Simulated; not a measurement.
# La4Ni4O12, PBE: a self-consistent calculation at fixed positions

Program: an electronic-structure code (development build), plane waves with its own PAW datasets. The cell matches entry 1000310 of the Crystallography Open Database, at 1.001 times its volume per atom.

## Input

Lengths are in Å, energies in eV and positions fractional. Keys for the starting density, mixing and convergence are left out.

```yaml
crystal:
  lattice:
    - [5.4593775, 3.15197945, 8.76747635]
    - [-2.72968875, 1.57598972, 4.38373818]
    - [0.0, -3.15196944, 4.38373818]
  atoms:
    - { symbol: La, position: [0.125, 0.25, 0.25] }
    - { symbol: La, position: [0.625, 0.25, 0.25] }
    - { symbol: La, position: [0.375, 0.75, 0.75] }
    - { symbol: La, position: [0.875, 0.75, 0.75] }
    - { symbol: Ni, position: [0.0, 0.0, 0.0], spin: 2.0 }
    - { symbol: Ni, position: [0.5, 0.0, 0.0], spin: 2.0 }
    - { symbol: Ni, position: [0.25, 0.5, 0.5], spin: 2.0 }
    - { symbol: Ni, position: [0.75, 0.5, 0.5], spin: -2.0 }
    - { symbol: O, position: [0.3978, 0.7044, 0.25] }
    - { symbol: O, position: [0.8978, 0.7044, 0.25] }
    - { symbol: O, position: [0.125, 0.7956, 0.7044] }
    - { symbol: O, position: [0.625, 0.7956, 0.7044] }
    - { symbol: O, position: [0.3522, 0.25, 0.7956] }
    - { symbol: O, position: [0.8522, 0.25, 0.7956] }
    - { symbol: O, position: [0.1022, 0.2956, 0.75] }
    - { symbol: O, position: [0.6022, 0.2956, 0.75] }
    - { symbol: O, position: [0.375, 0.2044, 0.2956] }
    - { symbol: O, position: [0.875, 0.2044, 0.2956] }
    - { symbol: O, position: [0.1478, 0.75, 0.2044] }
    - { symbol: O, position: [0.6478, 0.75, 0.2044] }
kpoints:
  mp_grid: { grid: [2, 4, 4], shift: [0.0, 0.0, 0.0] }
magnetization:
  spin_polarized: true
scf:
  occupations: { method: fermi_dirac }
hamiltonian:
  pseudopotentials: { kind: paw }
  xc: pbe
basis:
  ecutwfc: 420
```

## Result

- Free energy: -55181.7852 eV per cell, -2759.0893 eV per atom (its zero depends on the PAW datasets)
- Energy extrapolated to zero smearing: -55181.6609 eV per cell
- Valence electrons: 188
- k-points at the start of the run: 20
- Spin: collinear
- Total spin moment of the cell: about 0.0 μB

Electrons near each atom are the smooth valence density's integral over a sphere (radii in Å: La 1.40, Ni 1.38, O 0.95). The spheres may overlap, only waves up to 11 Å⁻¹ are summed, and the values aren't ionic charges. The spin moments are the program's own, from other spheres that don't overlap.

| Atom | Electrons | Spin moment, μB |
|---|---|---|
| La 1 | 8.15 | 0.00 |
| La 2 | 8.15 | 0.00 |
| La 3 | 8.15 | 0.00 |
| La 4 | 8.15 | 0.00 |
| Ni 5 | 18.59 | 0.00 |
| Ni 6 | 18.59 | 0.00 |
| Ni 7 | 18.58 | 0.35 |
| Ni 8 | 18.58 | -0.35 |
| O 9 | 5.67 | -0.01 |
| O 10 | 5.67 | 0.01 |
| O 11 | 5.67 | -0.01 |
| O 12 | 5.67 | 0.01 |
| O 13 | 5.67 | 0.00 |
| O 14 | 5.67 | 0.00 |
| O 15 | 5.67 | -0.01 |
| O 16 | 5.67 | 0.01 |
| O 17 | 5.67 | -0.01 |
| O 18 | 5.67 | 0.01 |
| O 19 | 5.67 | 0.00 |
| O 20 | 5.67 | 0.00 |

Long-wave Fourier components of the smooth valence density, as its integral over the cell times exp(-iG·r), in electrons:

| h k l | d, Å | Re | Im |
|---|---|---|---|
| 2 1 0 | 3.839 | 55.1 | 0.00 |
| 0 1 1 | 3.839 | 55.1 | 0.00 |
| 2 0 1 | 3.839 | 55.1 | 0.00 |
| 2 -1 0 | 2.730 | 46.6 | 0.00 |
| 2 0 -1 | 2.730 | 46.6 | 0.00 |
| 0 1 -1 | 2.730 | 46.6 | 0.00 |
| 2 2 1 | 2.699 | 48.8 | 0.00 |
| 4 1 1 | 2.699 | 48.8 | 0.00 |
| 2 1 2 | 2.699 | 48.8 | 0.00 |
| 4 1 0 | 2.317 | -16.1 | 0.00 |
| 2 2 0 | 2.317 | 16.1 | 0.00 |
| 0 2 1 | 2.317 | -16.1 | 0.00 |
| 4 0 1 | 2.317 | 16.1 | 0.00 |
| 0 1 2 | 2.317 | 16.1 | 0.00 |

This state isn't known to be the ground state.
